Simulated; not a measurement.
# BiMg2N, PBE: a self-consistent calculation at fixed positions

Program: an electronic-structure code (development build), plane waves with its own PAW datasets. The cell is a known structure type with other elements put in, at an estimated volume. It was generated, and needn't be a real material.

## Input

Lengths are in Å, energies in eV and positions fractional. Keys for the starting density, mixing and convergence are left out.

```yaml
crystal:
  lattice:
    - [1.697038, 2.939354, 0.0]
    - [-1.697038, 2.939354, 0.0]
    - [-1.697038, 0.979782, 6.520708]
  atoms:
    - { symbol: Bi, position: [0.0, 0.0, 0.0] }
    - { symbol: Mg, position: [0.2764, 0.4472, 0.8292] }
    - { symbol: Mg, position: [0.7236, 0.5528, 0.1708] }
    - { symbol: "N", position: [0.5, 0.0, 0.5] }
kpoints:
  mp_grid: { grid: [6, 6, 3], shift: [0.0, 0.0, 0.0] }
magnetization:
  spin_polarized: false
scf:
  occupations: { method: gaussian, width: 0.2119 }
  lower_state_search: "off"
hamiltonian:
  pseudopotentials: { kind: paw }
  xc: pbe
basis:
  ecutwfc: 420
```

## Result

- Free energy: -16614.9542 eV per cell, -4153.7385 eV per atom (its zero depends on the PAW datasets)
- Energy extrapolated to zero smearing: -16614.9222 eV per cell
- Valence electrons: 40
- k-points at the start of the run: 34
- Spin: not polarised

Electrons near each atom are the smooth valence density's integral over a sphere (radii in Å: Bi 1.40, Mg 1.40, N 1.02). The spheres may overlap, only waves up to 11 Å⁻¹ are summed, and the values aren't ionic charges.

| Atom | Electrons |
|---|---|
| Bi 1 | 14.04 |
| Mg 2 | 10.10 |
| Mg 3 | 10.10 |
| N 4 | 4.25 |

Long-wave Fourier components of the smooth valence density, as its integral over the cell times exp(-iG·r), in electrons:

| h k l | d, Å | Re | Im |
|---|---|---|---|
| 0 0 1 | 6.521 | 16.8 | 0.00 |
| 0 0 2 | 3.260 | 4.47 | 0.00 |
| 0 1 1 | 2.907 | 2.12 | 0.00 |
| 1 0 0 | 2.907 | 2.12 | 0.00 |
| 1 1 0 | 2.907 | 2.12 | 0.00 |
| 0 1 0 | 2.815 | -2.45 | 0.00 |
| 1 0 -1 | 2.815 | -2.45 | 0.00 |
| 1 1 1 | 2.815 | -2.45 | 0.00 |
| 0 1 2 | 2.519 | 19.3 | 0.00 |
| 1 0 1 | 2.519 | 19.3 | 0.00 |
| 1 1 -1 | 2.519 | 19.3 | 0.00 |
| 1 0 -2 | 2.350 | -6.13 | 0.00 |
| 0 1 -1 | 2.350 | -6.12 | 0.00 |
| 1 1 2 | 2.350 | -6.13 | 0.00 |

This state isn't known to be the ground state.
